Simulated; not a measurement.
# Ru4Hf4, r2SCAN: a self-consistent calculation at fixed positions

Program: an electronic-structure code (development build), plane waves with its own PAW datasets. The cell is strained, with displaced atoms. It was generated, and needn't be a real material.

## Input

Lengths are in Å, energies in eV and positions fractional. Keys for the starting density, mixing and convergence are left out.

```yaml
crystal:
  lattice:
    - [3.233169, -0.040416, -3.235078]
    - [-0.027881, 6.475297, 0.052952]
    - [3.181813, 0.012536, 3.183722]
  atoms:
    - { symbol: Ru, position: [0.009918, 0.237228, 0.490826] }
    - { symbol: Ru, position: [0.015128, 0.753452, 0.515314] }
    - { symbol: Ru, position: [0.505138, 0.248518, 0.009304] }
    - { symbol: Ru, position: [0.48403, 0.766562, 0.004768] }
    - { symbol: Hf, position: [0.989607, 0.987807, 0.979644] }
    - { symbol: Hf, position: [0.990898, 0.487716, 0.006969] }
    - { symbol: Hf, position: [0.535614, 0.989752, 0.457469] }
    - { symbol: Hf, position: [0.50068, 0.500344, 0.513966] }
kpoints:
  mp_grid: { grid: [4, 3, 4], shift: [0.5, 0.5, 0.0] }
magnetization:
  spin_polarized: false
scf:
  occupations: { method: fermi_dirac, width: 0.0386 }
  lower_state_search: "off"
hamiltonian:
  pseudopotentials: { kind: paw }
  xc: r2scan
basis:
  ecutwfc: 500
```

## Result

- Free energy: -86501.1661 eV per cell, -10812.6458 eV per atom (its zero depends on the PAW datasets)
- Energy extrapolated to zero smearing: -86501.1599 eV per cell
- Valence electrons: 168
- k-points at the start of the run: 24
- Spin: not polarised

Electrons near each atom are the smooth valence density's integral over a sphere (radii in Å: Ru 1.40, Hf 1.40). The spheres may overlap, only waves up to 11 Å⁻¹ are summed, and the values aren't ionic charges.

| Atom | Electrons |
|---|---|
| Ru 1 | 15.34 |
| Ru 2 | 15.39 |
| Ru 3 | 15.35 |
| Ru 4 | 15.42 |
| Hf 5 | 24.26 |
| Hf 6 | 24.12 |
| Hf 7 | 24.31 |
| Hf 8 | 24.10 |

Long-wave Fourier components of the smooth valence density, as its integral over the cell times exp(-iG·r), in electrons:

| h k l | d, Å | Re | Im |
|---|---|---|---|
| 0 1 0 | 6.474 | 3.05 | 1.50 |
| 1 0 0 | 4.573 | 0.44 | 4.61 |
| 0 0 1 | 4.501 | 0.70 | -2.62 |
| 1 -1 0 | 3.767 | -1.23 | 5.45 |
| 0 1 1 | 3.705 | -1.37 | -4.95 |
| 1 1 0 | 3.705 | 1.99 | 3.07 |
| 0 1 -1 | 3.686 | 2.66 | 2.29 |
| 0 2 0 | 3.237 | 31.3 | 8.65 |
| 1 0 -1 | 3.209 | 29.3 | -6.79 |
| 1 0 1 | 3.207 | 31.3 | 5.11 |
| 1 -1 -1 | 2.894 | -6.74 | -13.2 |
| 1 -1 1 | 2.884 | -1.72 | 4.04 |
| 1 1 1 | 2.864 | -2.75 | 6.51 |
| 1 1 -1 | 2.857 | -1.03 | -11.1 |

This state isn't known to be the ground state.
